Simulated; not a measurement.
# FeCrS2, PBE +U: a self-consistent calculation at fixed positions

Program: an electronic-structure code (development build), plane waves with its own PAW datasets. The cell is a known structure type with other elements put in, at an estimated volume. It was generated, and needn't be a real material.

## Input

Lengths are in Å, energies in eV and positions fractional. Keys for the starting density, mixing and convergence are left out.

```yaml
crystal:
  lattice:
    - [3.43754816, 0.0, 0.0]
    - [-1.71877358, 2.97700597, 0.0]
    - [0.0, -1.98466766, 6.15418037]
  symmetry: { detect: false, time_reversal: true }
  atoms:
    - { symbol: Fe, position: [0.1481, 0.2962, 0.4443], spin: 4.0 }
    - { symbol: Cr, position: [0.0, 0.0, 0.0], spin: 3.0 }
    - { symbol: S, position: [0.2657, 0.5314, 0.7971] }
    - { symbol: S, position: [0.7425, 0.485, 0.2275] }
kpoints:
  mp_grid: { grid: [6, 6, 3], shift: [0.0, 0.0, 0.0] }
magnetization:
  spin_polarized: true
  magnetic_field: -4.27
scf:
  occupations: { method: fermi_dirac }
  lower_state_search: standard
hamiltonian:
  pseudopotentials: { kind: paw }
  xc: pbe
  hubbard:
    projectors: all-electron-ortho-atomic
    sites:
      - { species: Cr, l: d, u: 5.59, j: 0.54 }
      - { species: Fe, l: d, u: 5.26, j: 0.68 }
basis:
  ecutwfc: 420
```

## Result

- Free energy: -9659.3097 eV per cell, -2414.8274 eV per atom (its zero depends on the PAW datasets)
- Energy extrapolated to zero smearing: -9659.3071 eV per cell
- Valence electrons: 42
- k-points at the start of the run: 56
- Spin: collinear
- Total spin moment of the cell: about 0.0 μB

Electrons near each atom are the smooth valence density's integral over a sphere (radii in Å: Fe 1.40, Cr 1.40, S 1.32). The spheres may overlap, only waves up to 11 Å⁻¹ are summed, and the values aren't ionic charges. The spin moments are the program's own, from other spheres that don't overlap.

| Atom | Electrons | Spin moment, μB |
|---|---|---|
| Fe 1 | 15.70 | 2.60 |
| Cr 2 | 13.55 | -2.88 |
| S 3 | 5.65 | 0.14 |
| S 4 | 5.66 | 0.10 |

Long-wave Fourier components of the smooth valence density, as its integral over the cell times exp(-iG·r), in electrons:

| h k l | d, Å | Re | Im |
|---|---|---|---|
| 0 0 1 | 6.154 | 0.92 | -5.14 |
| 0 0 2 | 3.077 | 13.4 | 8.25 |
| 0 1 -1 | 2.939 | 15.7 | 9.09 |
| 1 0 0 | 2.939 | 15.7 | -9.09 |
| 1 -1 0 | 2.939 | 15.7 | 9.09 |
| 0 1 0 | 2.833 | 1.06 | -10.4 |
| 1 0 -1 | 2.833 | 1.06 | 10.4 |
| 1 -1 1 | 2.833 | 1.06 | -10.4 |
| 1 0 1 | 2.502 | 3.02 | 5.28 |
| 0 1 -2 | 2.502 | 3.02 | -5.28 |
| 1 -1 -1 | 2.502 | 3.02 | -5.28 |
| 0 1 1 | 2.318 | 6.06 | 9.75 |
| 1 0 -2 | 2.318 | 6.06 | -9.75 |
| 1 -1 2 | 2.318 | 6.06 | 9.75 |

This state isn't known to be the ground state.
